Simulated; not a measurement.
# Tl3SbSe4, PBE0: a self-consistent calculation at fixed positions

Program: an electronic-structure code (development build), plane waves with its own PAW datasets. The cell is a known structure type with other elements put in, at an estimated volume. It was generated, and needn't be a real material.

## Input

Lengths are in Å, energies in eV and positions fractional. Keys for the starting density, mixing and convergence are left out.

```yaml
crystal:
  lattice:
    - [0.0, 6.192726, 0.0]
    - [6.192726, 0.0, 0.0]
    - [3.096363, 3.096363, -6.169862]
  atoms:
    - { symbol: Tl, position: [0.5, 0.5, 0.0] }
    - { symbol: Sb, position: [0.0, 0.0, 0.0] }
    - { symbol: Se, position: [0.61081, 0.61081, 0.26258] }
    - { symbol: Se, position: [0.38919, 0.87339, 0.73742] }
    - { symbol: Se, position: [0.12661, 0.12661, 0.26258] }
    - { symbol: Se, position: [0.87339, 0.38919, 0.73742] }
    - { symbol: Tl, position: [0.75, 0.25, 0.5] }
    - { symbol: Tl, position: [0.25, 0.75, 0.5] }
kpoints:
  mp_grid: { grid: [2, 2, 2], shift: [0, 0, 0] }
magnetization:
  spin_polarized: false
scf:
  occupations: { method: cold, width: 0.0101 }
hamiltonian:
  pseudopotentials: { kind: paw }
  xc: pbe0
basis:
  ecutwfc: 420
```

## Result

The hybrid ran on the mesh above. Its free energy and density were then corrected to a 3×3×3 mesh, by adding the change that a PBE run showed between the two meshes.

- Free energy: -62701.4688 eV per cell, -7837.6836 eV per atom (its zero depends on the PAW datasets)
- Valence electrons: 118
- k-points at the start of the run: 4
- Spin: not polarised

Electrons near each atom are the smooth valence density's integral over a sphere (radii in Å: Tl 1.40, Sb 1.40, Se 1.40). The spheres may overlap, only waves up to 11 Å⁻¹ are summed, and the values aren't ionic charges.

| Atom | Electrons |
|---|---|
| Tl 1 | 11.38 |
| Sb 2 | 12.87 |
| Se 3 | 15.11 |
| Se 4 | 15.11 |
| Se 5 | 15.11 |
| Se 6 | 15.11 |
| Tl 7 | 11.42 |
| Tl 8 | 11.42 |

Long-wave Fourier components of the smooth valence density, as its integral over the cell times exp(-iG·r), in electrons:

| h k l | d, Å | Re | Im |
|---|---|---|---|
| 0 0 1 | 6.170 | -2.69 | 0.00 |
| 0 1 0 | 5.535 | -0.02 | 0.00 |
| 0 1 1 | 5.535 | -0.02 | 0.00 |
| 1 0 0 | 5.535 | -0.02 | 0.00 |
| 1 0 1 | 5.535 | -0.02 | 0.00 |
| 1 1 1 | 4.379 | 2.02 | 0.00 |
| 1 -1 0 | 4.379 | 2.02 | 0.00 |
| 1 1 0 | 3.571 | 34.4 | -48.0 |
| 1 1 2 | 3.571 | 34.4 | 48.0 |
| 1 -1 1 | 3.571 | 34.4 | -48.0 |
| 1 -1 -1 | 3.571 | 34.4 | 48.0 |
| 0 1 2 | 3.426 | 3.67 | 0.00 |
| 0 1 -1 | 3.426 | 3.67 | 0.00 |
| 1 0 2 | 3.426 | 3.67 | 0.00 |

This state isn't known to be the ground state.
